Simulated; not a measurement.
# ZnCa2N2, r2SCAN: a self-consistent calculation at fixed positions

Program: an electronic-structure code (development build), plane waves with its own PAW datasets. The cell is strained, with displaced atoms. It was generated, and needn't be a real material.

## Input

Lengths are in Å, energies in eV and positions fractional. Keys for the starting density, mixing and convergence are left out.

```yaml
crystal:
  lattice:
    - [0.04583, 3.711334, -0.081243]
    - [3.682632, 0.04583, -0.010299]
    - [1.882422, 2.022073, -6.51594]
  atoms:
    - { symbol: Zn, position: [0.000566, 0.003313, 0.996554] }
    - { symbol: Ca, position: [0.338524, 0.344083, 0.327511] }
    - { symbol: Ca, position: [0.660276, 0.666189, 0.674425] }
    - { symbol: "N", position: [0.1564, 0.153702, 0.71384] }
    - { symbol: "N", position: [0.84628, 0.858211, 0.295736] }
kpoints:
  mp_grid: { grid: [5, 5, 3], shift: [0.0, 0.0, 0.0] }
magnetization:
  spin_polarized: false
scf:
  occupations: { method: gaussian, width: 0.253 }
  lower_state_search: "off"
hamiltonian:
  pseudopotentials: { kind: paw }
  xc: r2scan
basis:
  ecutwfc: 500
```

## Result

- Free energy: -7742.6829 eV per cell, -1548.5366 eV per atom (its zero depends on the PAW datasets)
- Energy extrapolated to zero smearing: -7742.6828 eV per cell
- Valence electrons: 42
- k-points at the start of the run: 38
- Spin: not polarised

Electrons near each atom are the smooth valence density's integral over a sphere (radii in Å: Zn 1.40, Ca 1.40, N 1.02). The spheres may overlap, only waves up to 11 Å⁻¹ are summed, and the values aren't ionic charges.

| Atom | Electrons |
|---|---|
| Zn 1 | 11.81 |
| Ca 2 | 8.45 |
| Ca 3 | 8.46 |
| N 4 | 4.79 |
| N 5 | 4.73 |

Long-wave Fourier components of the smooth valence density, as the integral over the cell of the density times exp(-iG·r), in electrons:

| h k l | d, Å | Re | Im |
|---|---|---|---|
| 0 0 1 | 6.465 | 0.53 | 0.35 |
| 1 0 1 | 3.606 | 8.05 | -0.03 |
| 0 1 1 | 3.546 | 7.70 | -0.09 |
| 0 1 0 | 3.537 | 7.21 | -0.15 |
| 1 0 0 | 3.523 | 6.88 | -0.09 |
| 0 0 2 | 3.233 | -4.91 | 0.88 |
| 1 0 2 | 2.874 | 13.0 | 0.65 |
| 0 1 2 | 2.806 | 12.7 | 0.30 |
| 0 1 -1 | 2.793 | 12.6 | -0.58 |
| 1 0 -1 | 2.752 | 12.4 | -0.23 |
| 1 1 1 | 2.645 | 23.9 | -0.83 |
| 1 -1 0 | 2.581 | 23.4 | 0.65 |
| 1 1 2 | 2.479 | 1.78 | 0.46 |
| 1 -1 1 | 2.420 | 1.87 | 0.17 |

This state isn't known to be the ground state.
